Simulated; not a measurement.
# MnBa2TeO6, PBE: a self-consistent calculation at fixed positions

Program: an electronic-structure code (development build), plane waves with its own PAW datasets. The cell is strained, with displaced atoms. It was generated, and needn't be a real material.

## Input

Lengths are in Å, energies in eV and positions fractional. Keys for the starting density, mixing and convergence are left out.

```yaml
crystal:
  lattice:
    - [2.903866, 1.676741, 4.741828]
    - [-2.905371, 1.67521, 4.743292]
    - [-0.002078, -3.35361, 4.743143]
  atoms:
    - { symbol: Mn, position: [0.960837, 0.02896, 0.009865] }
    - { symbol: Ba, position: [0.22591, 0.257624, 0.239492] }
    - { symbol: Ba, position: [0.711588, 0.766136, 0.78481] }
    - { symbol: Te, position: [0.483885, 0.462855, 0.52749] }
    - { symbol: O, position: [0.730292, 0.696006, 0.286617] }
    - { symbol: O, position: [0.277644, 0.751865, 0.733094] }
    - { symbol: O, position: [0.742873, 0.269213, 0.71389] }
    - { symbol: O, position: [0.729783, 0.276516, 0.259169] }
    - { symbol: O, position: [0.271759, 0.302492, 0.725831] }
    - { symbol: O, position: [0.27773, 0.756316, 0.234579] }
kpoints:
  mp_grid: { grid: [4, 4, 4], shift: [0.0, 0.0, 0.0] }
magnetization:
  spin_polarized: false
scf:
  occupations: { method: fermi_dirac }
  lower_state_search: "off"
hamiltonian:
  pseudopotentials: { kind: paw }
  xc: pbe
basis:
  ecutwfc: 420
```

## Result

- Free energy: -26179.9619 eV per cell, -2617.9962 eV per atom (its zero depends on the PAW datasets)
- Energy extrapolated to zero smearing: -26179.8031 eV per cell
- Valence electrons: 87
- k-points at the start of the run: 36
- Spin: not polarised

Electrons near each atom are the smooth valence density's integral over a sphere (radii in Å: Mn 1.40, Ba 1.40, Te 1.40, O 0.95). The spheres may overlap, only waves up to 11 Å⁻¹ are summed, and the values aren't ionic charges.

| Atom | Electrons |
|---|---|
| Mn 1 | 14.19 |
| Ba 2 | 7.41 |
| Ba 3 | 7.43 |
| Te 4 | 16.50 |
| O 5 | 5.69 |
| O 6 | 5.65 |
| O 7 | 5.80 |
| O 8 | 5.79 |
| O 9 | 6.19 |
| O 10 | 5.66 |

Long-wave Fourier components of the smooth valence density, as the integral over the cell of the density times exp(-iG·r), in electrons:

| h k l | d, Å | Re | Im |
|---|---|---|---|
| 1 0 0 | 4.743 | -4.70 | 1.88 |
| 1 1 1 | 4.743 | -5.47 | -1.78 |
| 0 1 0 | 4.742 | -3.98 | -4.80 |
| 0 0 1 | 4.742 | -1.33 | 1.03 |
| 0 1 1 | 4.109 | 22.8 | 0.56 |
| 1 1 0 | 4.106 | 23.3 | 0.48 |
| 1 0 1 | 4.106 | 23.0 | -1.39 |
| 1 0 -1 | 2.905 | 15.9 | 5.38 |
| 1 -1 0 | 2.905 | 15.6 | 3.98 |
| 1 2 1 | 2.905 | 17.4 | 2.71 |
| 1 1 2 | 2.905 | 16.7 | -2.60 |
| 2 1 1 | 2.904 | 16.6 | 6.20 |
| 0 1 -1 | 2.903 | 17.2 | 3.09 |
| 1 -1 -1 | 2.478 | 3.06 | 4.43 |

This state isn't known to be the ground state. Spin polarisation was switched off, and a magnetic state may lie much lower.
